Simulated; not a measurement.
# Pd2Ca, a composed functional: a self-consistent calculation at fixed positions

Program: an electronic-structure code (development build), plane waves with its own PAW datasets. The cell matches entry 1542006 of the Crystallography Open Database, at 1.004 times its volume per atom.

## Input

Lengths are in Å, energies in eV and positions fractional. Keys for the starting density, mixing and convergence are left out.

```yaml
crystal:
  lattice:
    - [0.0, 4.152982, 0.0]
    - [4.152982, 0.0, 0.0]
    - [2.076491, 2.076491, -4.834964]
  atoms:
    - { symbol: Pd, position: [0.75, 0.25, 0.5] }
    - { symbol: Pd, position: [0.25, 0.75, 0.5] }
    - { symbol: Ca, position: [0.0, 0.0, 0.0] }
kpoints:
  mp_grid: { grid: [3, 3, 3], shift: [0, 0, 0] }
magnetization:
  spin_polarized: false
scf:
  occupations: { method: fermi_dirac }
hamiltonian:
  pseudopotentials: { kind: paw }
  xc:
    exchange: pbe
    correlation: pbe
    exx: { coeff: 0.226, omega: 0.277 }
basis:
  ecutwfc: 420
```

## Result

The hybrid ran on the mesh above. Its free energy and density were then corrected to a 5×5×4 mesh, by adding the change that a PBE run showed between the two meshes.

- Free energy: -15768.4534 eV per cell, -5256.1511 eV per atom (its zero depends on the PAW datasets)
- Valence electrons: 46
- k-points at the start of the run: 6
- Spin: not polarised

Electrons near each atom are the smooth valence density's integral over a sphere (radii in Å: Pd 1.40, Ca 1.40). The spheres may overlap, only waves up to 11 Å⁻¹ are summed, and the values aren't ionic charges.

| Atom | Electrons |
|---|---|
| Pd 1 | 17.12 |
| Pd 2 | 17.12 |
| Ca 3 | 8.29 |

Long-wave Fourier components of the smooth valence density, as its integral over the cell times exp(-iG·r), in electrons:

| h k l | d, Å | Re | Im |
|---|---|---|---|
| 0 0 1 | 4.835 | -22.9 | 0.00 |
| 0 1 0 | 3.816 | 6.57 | 0.00 |
| 0 1 1 | 3.816 | 6.57 | 0.00 |
| 1 0 0 | 3.816 | 6.57 | 0.00 |
| 1 0 1 | 3.816 | 6.57 | 0.00 |
| 1 1 1 | 2.937 | -17.4 | 0.00 |
| 1 -1 0 | 2.937 | -17.4 | 0.00 |
| 0 1 2 | 2.546 | 4.78 | 0.00 |
| 0 1 -1 | 2.546 | 4.78 | 0.00 |
| 1 0 2 | 2.546 | 4.78 | 0.00 |
| 1 0 -1 | 2.546 | 4.78 | 0.00 |
| 1 1 0 | 2.510 | 24.6 | 0.00 |
| 1 1 2 | 2.510 | 24.6 | 0.00 |
| 1 -1 1 | 2.510 | 24.6 | 0.00 |

This state isn't known to be the ground state.
